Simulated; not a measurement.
# B4N6Na2, r2SCAN: a self-consistent calculation at fixed positions

Program: an electronic-structure code (development build), plane waves with its own PAW datasets. The cell is a known structure type with other elements put in, at an estimated volume. It was generated, and needn't be a real material.

## Input

Lengths are in Å, energies in eV and positions fractional. Keys for the starting density, mixing and convergence are left out.

```yaml
crystal:
  lattice:
    - [4.317912, 2.509205, 0.0]
    - [4.317912, -2.509205, 0.0]
    - [0.0, 0.0, -4.449256]
  atoms:
    - { symbol: B, position: [0.019, 0.323, 0.0] }
    - { symbol: B, position: [0.981, 0.677, 0.5] }
    - { symbol: B, position: [0.677, 0.981, 0.0] }
    - { symbol: B, position: [0.323, 0.019, 0.5] }
    - { symbol: "N", position: [0.077, 0.373, 0.627] }
    - { symbol: "N", position: [0.923, 0.627, 0.127] }
    - { symbol: "N", position: [0.627, 0.923, 0.627] }
    - { symbol: "N", position: [0.373, 0.077, 0.127] }
    - { symbol: "N", position: [0.195, 0.805, 0.524] }
    - { symbol: "N", position: [0.805, 0.195, 0.024] }
    - { symbol: Na, position: [0.343, 0.657, 0.025] }
    - { symbol: Na, position: [0.657, 0.343, 0.525] }
kpoints:
  mp_grid: { grid: [4, 4, 4], shift: [0.0, 0.0, 0.0] }
magnetization:
  spin_polarized: false
scf:
  occupations: { method: fermi_dirac, width: 0.1071 }
  lower_state_search: "off"
hamiltonian:
  pseudopotentials: { kind: paw }
  xc: r2scan
basis:
  ecutwfc: 500
```

## Result

- Free energy: -5915.1118 eV per cell, -492.9260 eV per atom (its zero depends on the PAW datasets)
- Energy extrapolated to zero smearing: -5914.9818 eV per cell
- Valence electrons: 60
- k-points at the start of the run: 21
- Spin: not polarised

Electrons near each atom are the smooth valence density's integral over a sphere (radii in Å: B 1.15, N 1.02, Na 1.40). The spheres may overlap, only waves up to 11 Å⁻¹ are summed, and the values aren't ionic charges.

| Atom | Electrons |
|---|---|
| B 1 | 4.11 |
| B 2 | 4.11 |
| B 3 | 4.11 |
| B 4 | 4.11 |
| N 5 | 5.13 |
| N 6 | 5.13 |
| N 7 | 5.13 |
| N 8 | 5.13 |
| N 9 | 5.13 |
| N 10 | 5.13 |
| Na 11 | 8.74 |
| Na 12 | 8.74 |

Long-wave Fourier components of the smooth valence density, as its integral over the cell times exp(-iG·r), in electrons:

| h k l | d, Å | Re | Im |
|---|---|---|---|
| 0 1 0 | 4.339 | -1.79 | 0.00 |
| 1 0 0 | 4.339 | -1.79 | 0.00 |
| 1 1 0 | 4.318 | 3.53 | 0.00 |
| 0 1 1 | 3.106 | 2.06 | 3.75 |
| 0 1 -1 | 3.106 | -2.06 | 3.75 |
| 1 0 1 | 3.106 | -2.06 | -3.75 |
| 1 0 -1 | 3.106 | 2.06 | -3.75 |
| 1 -1 0 | 2.509 | -13.9 | 0.00 |
| 1 2 0 | 2.497 | -9.87 | 0.00 |
| 2 1 0 | 2.497 | -9.87 | 0.00 |
| 0 0 2 | 2.225 | 18.2 | -15.1 |
| 1 -1 1 | 2.186 | -4.59 | 9.20 |
| 1 -1 -1 | 2.186 | 4.59 | 9.20 |
| 1 2 1 | 2.178 | -1.71 | 4.38 |

This state isn't known to be the ground state.
